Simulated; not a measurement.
# F8Na2Au2, r2SCAN: a self-consistent calculation at fixed positions

Program: an electronic-structure code (development build), plane waves with its own PAW datasets. The cell is a known structure type with other elements put in, at an estimated volume, with no exact symmetry. It was generated, and needn't be a real material.

## Input

Lengths are in Å, energies in eV and positions fractional. Keys for the starting density, mixing and convergence are left out.

```yaml
crystal:
  lattice:
    - [-0.13713153, 5.64607436, -0.06390181]
    - [5.50263873, -0.13713153, -0.01743021]
    - [2.69896314, 2.81389812, -5.27161272]
  atoms:
    - { symbol: F, position: [0.80418, 0.318039, 0.713057] }
    - { symbol: F, position: [0.330248, 0.467908, 0.731534] }
    - { symbol: F, position: [0.452945, 0.940068, 0.728861] }
    - { symbol: F, position: [0.950599, 0.799411, 0.73092] }
    - { symbol: F, position: [0.674624, 0.526064, 0.310981] }
    - { symbol: F, position: [0.1929, 0.674344, 0.266968] }
    - { symbol: F, position: [0.04823, 0.207515, 0.255132] }
    - { symbol: F, position: [0.542496, 0.02665, 0.286792] }
    - { symbol: Na, position: [0.251079, 0.228625, 0.498121] }
    - { symbol: Na, position: [0.757835, 0.746205, 0.493984] }
    - { symbol: Au, position: [0.507147, 0.999967, 0.983569] }
    - { symbol: Au, position: [0.996176, 0.499481, 0.995145] }
kpoints:
  mp_grid: { grid: [4, 4, 4], shift: [0.5, 0.5, 0.5] }
magnetization:
  spin_polarized: false
scf:
  occupations: { method: fermi_dirac }
  lower_state_search: "off"
hamiltonian:
  pseudopotentials: { kind: paw }
  xc: r2scan
basis:
  ecutwfc: 500
```

## Result

- Free energy: -35780.9784 eV per cell, -2981.7482 eV per atom (its zero depends on the PAW datasets)
- Energy extrapolated to zero smearing: -35780.9783 eV per cell
- Valence electrons: 112
- k-points at the start of the run: 32
- Spin: not polarised

Electrons near each atom are the smooth valence density's integral over a sphere (radii in Å: F 0.96, Na 1.40, Au 1.40). The spheres may overlap, only waves up to 11 Å⁻¹ are summed, and the values aren't ionic charges.

| Atom | Electrons |
|---|---|
| F 1 | 6.72 |
| F 2 | 6.67 |
| F 3 | 6.69 |
| F 4 | 6.71 |
| F 5 | 6.65 |
| F 6 | 6.69 |
| F 7 | 6.70 |
| F 8 | 6.65 |
| Na 9 | 8.34 |
| Na 10 | 8.44 |
| Au 11 | 17.92 |
| Au 12 | 17.82 |

Long-wave Fourier components of the smooth valence density, as the integral over the cell of the density times exp(-iG·r), in electrons:

| h k l | d, Å | Re | Im |
|---|---|---|---|
| 0 0 1 | 5.230 | 6.77 | 1.98 |
| 1 0 1 | 5.012 | 0.59 | -3.25 |
| 1 0 0 | 4.917 | -1.43 | 1.08 |
| 0 1 1 | 4.881 | -1.25 | 0.84 |
| 0 1 0 | 4.852 | -1.45 | 0.89 |
| 1 -1 0 | 4.037 | -23.4 | -0.05 |
| 1 1 1 | 3.843 | -21.7 | 2.03 |
| 1 -1 1 | 3.213 | -34.1 | 2.00 |
| 1 -1 -1 | 3.179 | -37.8 | 4.40 |
| 1 1 2 | 3.128 | -36.2 | -6.20 |
| 1 1 0 | 3.067 | -35.4 | -1.31 |
| 1 0 2 | 2.997 | -1.25 | -2.55 |
| 0 1 2 | 2.954 | -0.66 | -0.42 |
| 1 0 -1 | 2.936 | 2.50 | -0.03 |

This state isn't known to be the ground state.
